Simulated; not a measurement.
# Na4TlP2, a composed functional: a self-consistent calculation at fixed positions

Program: an electronic-structure code (development build), plane waves with its own PAW datasets. The cell is a known structure type with other elements put in, at an estimated volume, with no exact symmetry. It was generated, and needn't be a real material.

## Input

Lengths are in Å, energies in eV and positions fractional. Keys for the starting density, mixing and convergence are left out.

```yaml
crystal:
  lattice:
    - [5.01255562, -0.00075412, -0.00085927]
    - [-2.50693027, 4.34239257, 8.212e-05]
    - [-0.00101951, -2.89535368, 8.49354434]
  atoms:
    - { symbol: Na, position: [0.220286, 0.450113, 0.619733] }
    - { symbol: Na, position: [0.769003, 0.629613, 0.40763] }
    - { symbol: Tl, position: [0.948585, 0.004469, 0.987057] }
    - { symbol: P, position: [0.116777, 0.244431, 0.296732] }
    - { symbol: P, position: [0.879384, 0.816012, 0.753601] }
    - { symbol: Na, position: [0.359647, 0.79918, 0.232008] }
    - { symbol: Na, position: [0.567659, 0.095526, 0.788742] }
kpoints:
  mp_grid: { grid: [3, 3, 1], shift: [0, 0, 0] }
magnetization:
  spin_polarized: false
scf:
  occupations: { method: fermi_dirac, width: 0.0227 }
hamiltonian:
  pseudopotentials: { kind: paw }
  xc:
    exchange: pbe
    correlation: pbe
    exx: { coeff: 0.114, omega: 0.219 }
basis:
  ecutwfc: 420
```

## Result

The hybrid ran on the mesh above. Its free energy and density were then corrected to a 4×5×2 mesh, by adding the change that a PBE run showed between the two meshes.

- Free energy: -18902.1522 eV per cell, -2700.3075 eV per atom (its zero depends on the PAW datasets)
- Valence electrons: 59
- k-points at the start of the run: 5
- Spin: not polarised

Electrons near each atom are the smooth valence density's integral over a sphere (radii in Å: Na 1.40, Tl 1.40, P 1.39). The spheres may overlap, only waves up to 11 Å⁻¹ are summed, and the values aren't ionic charges.

| Atom | Electrons |
|---|---|
| Na 1 | 8.30 |
| Na 2 | 8.28 |
| Tl 3 | 11.74 |
| P 4 | 4.34 |
| P 5 | 5.12 |
| Na 6 | 8.31 |
| Na 7 | 8.38 |

Long-wave Fourier components of the smooth valence density, as its integral over the cell times exp(-iG·r), in electrons:

| h k l | d, Å | Re | Im |
|---|---|---|---|
| 0 0 1 | 8.493 | 0.26 | 1.99 |
| 0 1 -1 | 4.280 | 10.7 | -5.98 |
| 1 -1 0 | 4.280 | 5.23 | 7.38 |
| 1 0 0 | 4.279 | 4.13 | 0.40 |
| 0 0 2 | 4.247 | -7.27 | 4.65 |
| 0 1 0 | 4.110 | 6.56 | 5.44 |
| 1 -1 1 | 4.109 | -0.47 | 1.12 |
| 1 0 -1 | 4.109 | 7.94 | 3.39 |
| 0 1 -2 | 3.588 | -0.55 | -7.55 |
| 1 -1 -1 | 3.588 | 1.76 | 2.44 |
| 1 0 1 | 3.586 | 0.14 | 1.75 |
| 1 0 -2 | 3.305 | 29.6 | 7.33 |
| 0 1 1 | 3.305 | 28.2 | 0.67 |
| 1 -1 2 | 3.305 | 29.2 | 2.57 |

This state isn't known to be the ground state.
